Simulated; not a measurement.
# Sb2Au2Eu2, PBE: a self-consistent calculation at fixed positions

Program: an electronic-structure code (development build), plane waves with its own PAW datasets. The cell is strained, with displaced atoms. It was generated, and needn't be a real material.

## Input

Lengths are in Å, energies in eV and positions fractional. Keys for the starting density, mixing and convergence are left out.

```yaml
crystal:
  lattice:
    - [2.317222, 4.059145, -0.022419]
    - [-2.350821, 4.078544, 0.010976]
    - [-0.060697, -0.012008, 8.515682]
  atoms:
    - { symbol: Sb, position: [0.321346, 0.339152, 0.247836] }
    - { symbol: Sb, position: [0.703243, 0.637103, 0.740184] }
    - { symbol: Au, position: [0.344507, 0.303629, 0.76135] }
    - { symbol: Au, position: [0.658464, 0.651254, 0.255974] }
    - { symbol: Eu, position: [0.973504, 0.015884, 0.998522] }
    - { symbol: Eu, position: [0.982083, 0.003436, 0.512651] }
kpoints:
  mp_grid: { grid: [5, 5, 2], shift: [0.0, 0.5, 0.5] }
magnetization:
  spin_polarized: false
scf:
  occupations: { method: fermi_dirac }
  lower_state_search: "off"
hamiltonian:
  pseudopotentials: { kind: paw }
  xc: pbe
basis:
  ecutwfc: 420
```

## Result

- Free energy: -56792.0182 eV per cell, -9465.3364 eV per atom (its zero depends on the PAW datasets)
- Energy extrapolated to zero smearing: -56791.1024 eV per cell
- Valence electrons: 102
- k-points at the start of the run: 25
- Spin: not polarised

Electrons near each atom are the smooth valence density's integral over a sphere (radii in Å: Sb 1.40, Au 1.40, Eu 1.40). The spheres may overlap, only waves up to 11 Å⁻¹ are summed, and the values aren't ionic charges.

| Atom | Electrons |
|---|---|
| Sb 1 | 13.22 |
| Sb 2 | 13.26 |
| Au 3 | 17.94 |
| Au 4 | 17.92 |
| Eu 5 | 14.68 |
| Eu 6 | 14.69 |

Long-wave Fourier components of the smooth valence density, as its integral over the cell times exp(-iG·r), in electrons:

| h k l | d, Å | Re | Im |
|---|---|---|---|
| 0 0 1 | 8.515 | -0.02 | 1.31 |
| 0 0 2 | 4.258 | -27.2 | -0.21 |
| 1 1 0 | 4.069 | -1.82 | 0.06 |
| 0 1 0 | 4.063 | -2.30 | -4.34 |
| 1 0 0 | 4.034 | -0.19 | 4.12 |
| 0 1 1 | 3.683 | 7.71 | 0.38 |
| 1 1 -1 | 3.675 | 6.19 | 3.82 |
| 1 1 1 | 3.667 | -6.32 | -0.51 |
| 1 0 -1 | 3.666 | -3.59 | -3.68 |
| 0 1 -1 | 3.652 | -7.08 | -6.02 |
| 1 0 1 | 3.627 | 3.18 | 0.91 |
| 0 1 2 | 2.956 | 41.0 | -0.45 |
| 1 0 -2 | 2.949 | 36.0 | 4.29 |
| 1 1 -2 | 2.946 | 40.1 | 4.86 |

This state isn't known to be the ground state.
